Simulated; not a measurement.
# Li2Yb2Sn2, PBE: a self-consistent calculation at fixed positions

Program: an electronic-structure code (development build), plane waves with its own PAW datasets. The cell is a known structure type with other elements put in, then strained and with its atoms displaced. It was generated, and needn't be a real material.

## Input

Lengths are in Å, energies in eV and positions fractional. Keys for the starting density, mixing and convergence are left out.

```yaml
crystal:
  lattice:
    - [-0.013441, 4.078884, -0.012432]
    - [5.475639, -2.057702, 0.001618]
    - [-1.248022, 2.060549, -5.63531]
  atoms:
    - { symbol: Li, position: [0.207542, 0.815974, 0.401079] }
    - { symbol: Li, position: [0.823079, 0.199574, 0.593261] }
    - { symbol: Yb, position: [0.447881, 0.670202, 0.771683] }
    - { symbol: Yb, position: [0.558163, 0.34762, 0.2273] }
    - { symbol: Sn, position: [0.162333, 0.117338, 0.798628] }
    - { symbol: Sn, position: [0.856707, 0.89128, 0.197743] }
kpoints:
  mp_grid: { grid: [5, 4, 3], shift: [0.0, 0.0, 0.5] }
magnetization:
  spin_polarized: true
scf:
  occupations: { method: fermi_dirac }
hamiltonian:
  pseudopotentials: { kind: paw }
  xc: pbe
basis:
  ecutwfc: 420
```

## Result

- Free energy: -40049.1346 eV per cell, -6674.8558 eV per atom (its zero depends on the PAW datasets)
- Energy extrapolated to zero smearing: -40049.0019 eV per cell
- Valence electrons: 82
- k-points at the start of the run: 31
- Spin: collinear, with every site's spin moment under 0.01 μB

Electrons near each atom are the smooth valence density's integral over a sphere (radii in Å: Li 1.40, Yb 1.40, Sn 1.40). The spheres may overlap, only waves up to 11 Å⁻¹ are summed, and the values aren't ionic charges.

| Atom | Electrons |
|---|---|
| Li 1 | 3.24 |
| Li 2 | 3.22 |
| Yb 3 | 22.06 |
| Yb 4 | 22.06 |
| Sn 5 | 12.51 |
| Sn 6 | 12.52 |

Long-wave Fourier components of the smooth valence density, as its integral over the cell times exp(-iG·r), in electrons:

| h k l | d, Å | Re | Im |
|---|---|---|---|
| 0 0 1 | 5.630 | 9.02 | 0.03 |
| 0 1 0 | 5.341 | -2.62 | 0.67 |
| 0 1 -1 | 4.371 | 17.9 | -1.21 |
| 1 -1 1 | 3.709 | -23.0 | -1.64 |
| 1 0 0 | 3.684 | -21.8 | -0.16 |
| 1 0 1 | 3.529 | 21.6 | -0.71 |
| 1 -1 0 | 3.528 | 22.3 | -0.17 |
| 0 1 1 | 3.517 | -15.8 | 1.45 |
| 0 0 2 | 2.815 | -41.6 | -0.43 |
| 1 -1 2 | 2.794 | -23.3 | -0.56 |
| 1 0 -1 | 2.772 | -22.9 | 0.88 |
| 0 1 -2 | 2.745 | 11.5 | -0.98 |
| 1 -2 1 | 2.720 | 25.6 | 2.38 |
| 1 1 0 | 2.700 | 26.1 | -2.20 |

This state isn't known to be the ground state.
